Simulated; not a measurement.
# Si2Ni2Yb, a composed functional: a self-consistent calculation at fixed positions

Program: an electronic-structure code (development build), plane waves with its own PAW datasets. The cell is a known structure type with other elements put in, at an estimated volume. It was generated, and needn't be a real material.

## Input

Lengths are in Å, energies in eV and positions fractional. Keys for the starting density, mixing and convergence are left out.

```yaml
crystal:
  lattice:
    - [0.0, 3.860381, 0.0]
    - [3.860381, 0.0, 0.0]
    - [1.930191, 1.930191, -4.656055]
  atoms:
    - { symbol: Si, position: [0.37, 0.37, 0.26] }
    - { symbol: Si, position: [0.63, 0.63, 0.74] }
    - { symbol: Ni, position: [0.75, 0.25, 0.5] }
    - { symbol: Ni, position: [0.25, 0.75, 0.5] }
    - { symbol: Yb, position: [0.0, 0.0, 0.0] }
kpoints:
  mp_grid: { grid: [5, 5, 4], shift: [0.5, 0.5, 0.0] }
magnetization:
  spin_polarized: false
scf:
  occupations: { method: fermi_dirac }
  lower_state_search: "off"
hamiltonian:
  pseudopotentials: { kind: paw }
  xc: { exchange: { rpw86: 0.79, b88: 0.21 }, correlation: pbe }
basis:
  ecutwfc: 420
```

## Result

- Free energy: -26877.5755 eV per cell, -5375.5151 eV per atom (its zero depends on the PAW datasets)
- Energy extrapolated to zero smearing: -26877.4692 eV per cell
- Valence electrons: 68
- k-points at the start of the run: 33
- Spin: not polarised

Electrons near each atom are the smooth valence density's integral over a sphere (radii in Å: Si 1.40, Ni 1.38, Yb 1.40). The spheres may overlap, only waves up to 11 Å⁻¹ are summed, and the values aren't ionic charges.

| Atom | Electrons |
|---|---|
| Si 1 | 4.00 |
| Si 2 | 4.00 |
| Ni 3 | 18.30 |
| Ni 4 | 18.30 |
| Yb 5 | 22.21 |

Long-wave Fourier components of the smooth valence density, as its integral over the cell times exp(-iG·r), in electrons:

| h k l | d, Å | Re | Im |
|---|---|---|---|
| 0 0 1 | 4.656 | -12.0 | 0.00 |
| 0 1 0 | 3.566 | 15.7 | 0.00 |
| 0 1 1 | 3.566 | 15.7 | 0.00 |
| 1 0 0 | 3.566 | 15.7 | 0.00 |
| 1 0 1 | 3.566 | 15.7 | 0.00 |
| 1 1 1 | 2.730 | -8.93 | 0.00 |
| 1 -1 0 | 2.730 | -8.93 | 0.00 |
| 0 1 -1 | 2.419 | 14.9 | 0.00 |
| 1 0 2 | 2.419 | 14.9 | 0.00 |
| 1 0 -1 | 2.419 | 14.9 | 0.00 |
| 0 1 2 | 2.419 | 14.9 | 0.00 |
| 1 1 0 | 2.355 | 37.4 | 0.00 |
| 1 1 2 | 2.355 | 37.4 | 0.00 |
| 1 -1 1 | 2.355 | 37.4 | 0.00 |

This state isn't known to be the ground state.
